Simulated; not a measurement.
# Si2As2Ta2, BLYP with spin-orbit coupling: a self-consistent calculation at fixed positions

Program: an electronic-structure code (development build), plane waves with its own PAW datasets. The cell is strained, with displaced atoms. It was generated, and needn't be a real material.

## Input

Lengths are in Å, energies in eV and positions fractional. Keys for the starting density, mixing and convergence are left out.

```yaml
crystal:
  lattice:
    - [3.346362, 0.000554, 0.05795]
    - [0.000554, 3.459303, -0.014769]
    - [0.130126, -0.033164, 7.51563]
  atoms:
    - { symbol: Si, position: [0.9188, 0.01237, 0.005771] }
    - { symbol: Si, position: [0.483083, 0.416602, 0.981509] }
    - { symbol: As, position: [0.515503, 0.041095, 0.573698] }
    - { symbol: As, position: [0.984803, 0.489889, 0.388977] }
    - { symbol: Ta, position: [0.511477, 0.074047, 0.262685] }
    - { symbol: Ta, position: [0.954636, 0.546287, 0.753999] }
kpoints:
  mp_grid: { grid: [5, 5, 3], shift: [0.0, 0.0, 0.0] }
magnetization:
  noncollinear: true
  spin_orbit: true
scf:
  occupations: { method: fermi_dirac }
hamiltonian:
  pseudopotentials: { kind: paw_fr }
  xc: blyp
basis:
  ecutwfc: 420
```

## Result

- Free energy: -30967.2433 eV per cell, -5161.2072 eV per atom (its zero depends on the PAW datasets)
- Energy extrapolated to zero smearing: -30967.2220 eV per cell
- Valence electrons: 64
- k-points at the start of the run: 38
- Spin: spinor wavefunctions, with every site's spin moment under 0.01 μB

Electrons near each atom are the smooth valence density's integral over a sphere (radii in Å: Si 1.40, As 1.40, Ta 1.40). The spheres may overlap, only waves up to 11 Å⁻¹ are summed, and the values aren't ionic charges.

| Atom | Electrons |
|---|---|
| Si 1 | 4.39 |
| Si 2 | 4.41 |
| As 3 | 14.62 |
| As 4 | 14.73 |
| Ta 5 | 11.96 |
| Ta 6 | 11.62 |

Long-wave Fourier components of the smooth valence density, as its integral over the cell times exp(-iG·r), in electrons:

| h k l | d, Å | Re | Im |
|---|---|---|---|
| 0 0 1 | 7.512 | -17.2 | -2.43 |
| 0 0 2 | 3.756 | -4.01 | 4.18 |
| 0 1 0 | 3.459 | -0.64 | -5.78 |
| 1 0 0 | 3.345 | -0.53 | 5.40 |
| 0 1 -1 | 3.152 | 2.84 | 4.42 |
| 0 1 1 | 3.132 | -5.91 | 0.40 |
| 1 0 1 | 3.096 | 0.69 | 1.06 |
| 1 0 -1 | 3.017 | 3.05 | -3.01 |
| 0 1 -2 | 2.556 | 5.11 | 14.6 |
| 1 0 2 | 2.542 | -3.90 | 14.3 |
| 0 1 2 | 2.534 | 3.19 | -16.4 |
| 0 0 3 | 2.504 | 4.78 | 1.10 |
| 1 0 -2 | 2.456 | -3.34 | -15.7 |
| 1 1 0 | 2.405 | -24.7 | 4.75 |

This state isn't known to be the ground state.
